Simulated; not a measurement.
# Ga2Na2As4K4, RPBE: a self-consistent calculation at fixed positions

Program: an electronic-structure code (development build), plane waves with its own PAW datasets. The cell is strained, with displaced atoms. It was generated, and needn't be a real material.

## Input

Lengths are in Å, energies in eV and positions fractional. Keys for the starting density, mixing and convergence are left out.

```yaml
crystal:
  lattice:
    - [0.022656, -0.054904, 6.598037]
    - [6.739408, 0.006368, 0.023206]
    - [3.365379, 7.219056, -3.349259]
  atoms:
    - { symbol: Ga, position: [0.740003, 0.506992, 0.988068] }
    - { symbol: Ga, position: [0.239172, 0.496777, 0.991359] }
    - { symbol: Na, position: [0.252702, 0.008043, 0.000844] }
    - { symbol: Na, position: [0.724987, 0.996137, 0.991761] }
    - { symbol: As, position: [0.572357, 0.62611, 0.181617] }
    - { symbol: As, position: [0.395768, 0.39951, 0.800612] }
    - { symbol: As, position: [0.907162, 0.776025, 0.815006] }
    - { symbol: As, position: [0.105016, 0.197318, 0.202458] }
    - { symbol: K, position: [0.820511, 0.408213, 0.653738] }
    - { symbol: K, position: [0.169165, 0.584781, 0.345442] }
    - { symbol: K, position: [0.656424, 0.068001, 0.356387] }
    - { symbol: K, position: [0.3384, 0.931181, 0.64364] }
kpoints:
  mp_grid: { grid: [3, 3, 3], shift: [0.0, 0.5, 0.5] }
magnetization:
  spin_polarized: false
scf:
  occupations: { method: fermi_dirac }
  lower_state_search: "off"
hamiltonian:
  pseudopotentials: { kind: paw }
  xc: rpbe
basis:
  ecutwfc: 420
```

## Result

- Free energy: -36176.9504 eV per cell, -3014.7459 eV per atom (its zero depends on the PAW datasets)
- Energy extrapolated to zero smearing: -36176.9500 eV per cell
- Valence electrons: 140
- k-points at the start of the run: 14
- Spin: not polarised

Electrons near each atom are the smooth valence density's integral over a sphere (radii in Å: Ga 1.40, Na 1.40, As 1.40, K 1.40). The spheres may overlap, only waves up to 11 Å⁻¹ are summed, and the values aren't ionic charges.

| Atom | Electrons |
|---|---|
| Ga 1 | 12.02 |
| Ga 2 | 12.11 |
| Na 3 | 8.37 |
| Na 4 | 8.34 |
| As 5 | 14.10 |
| As 6 | 14.16 |
| As 7 | 14.21 |
| As 8 | 14.10 |
| K 9 | 7.85 |
| K 10 | 7.85 |
| K 11 | 7.85 |
| K 12 | 7.87 |

Long-wave Fourier components of the smooth valence density, as its integral over the cell times exp(-iG·r), in electrons:

| h k l | d, Å | Re | Im |
|---|---|---|---|
| 0 0 1 | 7.188 | 42.0 | 1.88 |
| 0 1 1 | 6.107 | -20.1 | -1.64 |
| 0 1 0 | 6.097 | -20.1 | 2.06 |
| 1 0 -1 | 6.035 | 2.33 | -0.48 |
| 1 0 0 | 5.958 | -3.51 | -3.17 |
| 1 1 0 | 4.731 | -5.21 | -0.42 |
| 1 -1 -1 | 4.698 | -0.95 | 1.26 |
| 1 1 -1 | 3.971 | 19.9 | 0.17 |
| 1 -1 -2 | 3.957 | -24.5 | -0.87 |
| 1 1 1 | 3.932 | -24.6 | -0.70 |
| 0 1 2 | 3.909 | -1.05 | -0.74 |
| 1 0 -2 | 3.909 | 0.03 | -0.66 |
| 1 -1 0 | 3.909 | 19.9 | 1.71 |
| 0 1 -1 | 3.901 | -5.22 | 7.07 |

This state isn't known to be the ground state.
